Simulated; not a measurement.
# Zr2Ir4, a composed functional: a self-consistent calculation at fixed positions

Program: an electronic-structure code (development build), plane waves with its own PAW datasets. The cell matches entry 1538981 of the Crystallography Open Database, at 1.048 times its volume per atom.

## Input

Lengths are in Å, energies in eV and positions fractional. Keys for the starting density, mixing and convergence are left out.

```yaml
crystal:
  lattice:
    - [0.0, 3.73036269, 3.73036269]
    - [3.73036269, 0.0, 3.73036269]
    - [3.73036269, 3.73036269, 0.0]
  atoms:
    - { symbol: Zr, position: [0.0, 0.0, 0.0] }
    - { symbol: Zr, position: [0.25, 0.25, 0.25] }
    - { symbol: Ir, position: [0.625, 0.625, 0.625] }
    - { symbol: Ir, position: [0.125, 0.625, 0.625] }
    - { symbol: Ir, position: [0.625, 0.625, 0.125] }
    - { symbol: Ir, position: [0.625, 0.125, 0.625] }
kpoints:
  mp_grid: { grid: [4, 4, 4], shift: [0.0, 0.0, 0.0] }
magnetization:
  spin_polarized: false
scf:
  occupations: { method: fermi_dirac, width: 0.0484 }
  lower_state_search: "off"
hamiltonian:
  pseudopotentials: { kind: paw }
  xc: { exchange: { b88: 0.21, slater: 0.79 }, correlation: pbe }
basis:
  ecutwfc: 420
```

## Result

- Free energy: -54770.9756 eV per cell, -9128.4959 eV per atom (its zero depends on the PAW datasets)
- Energy extrapolated to zero smearing: -54770.9516 eV per cell
- Valence electrons: 92
- k-points at the start of the run: 8
- Spin: not polarised

Electrons near each atom are the smooth valence density's integral over a sphere (radii in Å: Zr 1.40, Ir 1.40). The spheres may overlap, only waves up to 11 Å⁻¹ are summed, and the values aren't ionic charges.

| Atom | Electrons |
|---|---|
| Zr 1 | 9.92 |
| Zr 2 | 9.92 |
| Ir 3 | 16.16 |
| Ir 4 | 16.16 |
| Ir 5 | 16.16 |
| Ir 6 | 16.16 |

Long-wave Fourier components of the smooth valence density, as its integral over the cell times exp(-iG·r), in electrons:

| h k l | d, Å | Re | Im |
|---|---|---|---|
| 0 1 0 | 4.308 | -10.1 | 10.1 |
| 1 0 0 | 4.308 | -10.1 | 10.1 |
| 0 0 1 | 4.308 | -10.1 | 10.1 |
| 1 1 1 | 4.308 | -10.1 | -10.1 |
| 1 -1 0 | 2.638 | 9.79 | 0.00 |
| 0 1 -1 | 2.638 | 9.79 | 0.00 |
| 1 0 -1 | 2.638 | 9.79 | 0.00 |
| 1 2 1 | 2.638 | 9.79 | 0.00 |
| 2 1 1 | 2.638 | 9.79 | 0.00 |
| 1 1 2 | 2.638 | 9.79 | 0.00 |
| 0 2 1 | 2.249 | 13.6 | 13.6 |
| 1 1 -1 | 2.249 | 13.6 | -13.6 |
| 1 2 0 | 2.249 | 13.6 | 13.6 |
| 2 0 1 | 2.249 | 13.6 | 13.6 |

This state isn't known to be the ground state.
